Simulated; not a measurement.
# Cu, r2SCAN: a self-consistent calculation at fixed positions

Program: an electronic-structure code (development build), plane waves with its own PAW datasets. The system is an isolated atom, molecule or cluster in a periodic box.

## Input

Lengths are in Å, energies in eV and positions fractional. Keys for the starting density, mixing and convergence are left out.

```yaml
crystal:
  lattice:
    - [11.32896, 0.0, 0.0]
    - [0.0, 8.365095, 0.0]
    - [0.0, 0.0, 9.136034]
  atoms:
    - { symbol: Cu, position: [0.957182, 0.322195, 0.664504] }
kpoints:
  mp_grid: { grid: [1, 1, 1], shift: [0.0, 0.0, 0.0] }
magnetization:
  spin_polarized: false
scf:
  occupations: { method: fermi_dirac }
  lower_state_search: "off"
hamiltonian:
  pseudopotentials: { kind: paw }
  xc: r2scan
basis:
  ecutwfc: 500
```

## Result

- Free energy: -6627.0465 eV per cell, -6627.0465 eV per atom (its zero depends on the PAW datasets)
- Energy extrapolated to zero smearing: -6626.9715 eV per cell
- Valence electrons: 19
- k-points at the start of the run: 1
- Spin: not polarised

Electrons near each atom are the smooth valence density's integral over a sphere (radii in Å: Cu 1.40). The spheres may overlap, only waves up to 11 Å⁻¹ are summed, and the values aren't ionic charges.

| Atom | Electrons |
|---|---|
| Cu 1 | 17.92 |

Long-wave Fourier components of the smooth valence density, as its integral over the cell times exp(-iG·r), in electrons:

| h k l | d, Å | Re | Im |
|---|---|---|---|
| 1 0 0 | 11.329 | 17.9 | 4.93 |
| 0 0 1 | 9.136 | -9.39 | 15.8 |
| 0 1 0 | 8.365 | -7.99 | -16.4 |
| 1 0 1 | 7.112 | -13.0 | 12.4 |
| 1 0 -1 | 7.112 | -4.76 | -17.3 |
| 1 1 0 | 6.729 | -3.27 | -17.5 |
| 1 -1 0 | 6.729 | -11.8 | 13.4 |
| 0 1 1 | 6.170 | 17.6 | 1.47 |
| 0 1 -1 | 6.170 | -9.67 | 14.8 |
| 2 0 0 | 5.665 | 15.0 | 8.93 |
| 1 1 1 | 5.418 | 16.2 | 5.97 |
| 1 1 -1 | 5.418 | -13.0 | 11.4 |
| 1 -1 1 | 5.418 | -5.29 | -16.5 |
| 1 -1 -1 | 5.418 | 17.0 | 3.19 |

This state isn't known to be the ground state.
